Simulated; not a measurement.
# Ti4P4, HSE06: a self-consistent calculation at fixed positions

Program: an electronic-structure code (development build), plane waves with its own PAW datasets. The cell is strained, with displaced atoms. It was generated, and needn't be a real material.

## Input

Lengths are in Å, energies in eV and positions fractional. Keys for the starting density, mixing and convergence are left out.

```yaml
crystal:
  lattice:
    - [3.542956, -0.007343, 0.031153]
    - [-1.777837, 3.021248, -0.027717]
    - [0.104197, -0.046887, 11.622048]
  atoms:
    - { symbol: Ti, position: [0.343964, 0.719446, 0.125206] }
    - { symbol: Ti, position: [0.671895, 0.324321, 0.625156] }
    - { symbol: Ti, position: [0.26931, 0.641864, 0.383062] }
    - { symbol: Ti, position: [0.644713, 0.258543, 0.875788] }
    - { symbol: P, position: [0.976394, 0.980724, 0.0042] }
    - { symbol: P, position: [0.992331, 0.961038, 0.502461] }
    - { symbol: P, position: [0.702567, 0.308974, 0.253694] }
    - { symbol: P, position: [0.347277, 0.697505, 0.758307] }
kpoints:
  mp_grid: { grid: [4, 4, 1], shift: [0, 0, 0] }
magnetization:
  spin_polarized: false
scf:
  occupations: { method: fermi_dirac }
hamiltonian:
  pseudopotentials: { kind: paw }
  xc: hse06
basis:
  ecutwfc: 420
```

## Result

The hybrid ran on the mesh above. Its free energy and density were then corrected to a 6×6×2 mesh, by adding the change that a PBE run showed between the two meshes.

- Free energy: -13029.3686 eV per cell, -1628.6711 eV per atom (its zero depends on the PAW datasets)
- Valence electrons: 68
- k-points at the start of the run: 10
- Spin: not polarised

Electrons near each atom are the smooth valence density's integral over a sphere (radii in Å: Ti 1.40, P 1.39). The spheres may overlap, only waves up to 11 Å⁻¹ are summed, and the values aren't ionic charges.

| Atom | Electrons |
|---|---|
| Ti 1 | 11.13 |
| Ti 2 | 11.03 |
| Ti 3 | 11.16 |
| Ti 4 | 11.21 |
| P 5 | 4.92 |
| P 6 | 5.00 |
| P 7 | 4.91 |
| P 8 | 4.98 |

Long-wave Fourier components of the smooth valence density, as its integral over the cell times exp(-iG·r), in electrons:

| h k l | d, Å | Re | Im |
|---|---|---|---|
| 0 0 1 | 11.620 | -0.23 | 0.32 |
| 0 0 2 | 5.810 | 1.06 | 0.22 |
| 0 0 3 | 3.873 | -1.18 | -0.84 |
| 1 -1 0 | 3.061 | -19.1 | -0.35 |
| 1 0 0 | 3.050 | -10.8 | -0.48 |
| 0 1 0 | 3.018 | -7.14 | -0.23 |
| 1 -1 1 | 2.974 | 11.2 | 1.65 |
| 1 0 1 | 2.958 | -17.3 | -1.95 |
| 1 -1 -1 | 2.946 | -12.7 | 0.53 |
| 1 0 -1 | 2.942 | 11.2 | 3.35 |
| 0 1 -1 | 2.926 | -10.5 | -1.33 |
| 0 1 1 | 2.915 | 19.3 | 1.66 |
| 0 0 4 | 2.905 | -21.2 | 0.79 |
| 1 -1 2 | 2.730 | 3.11 | -1.50 |

This state isn't known to be the ground state.
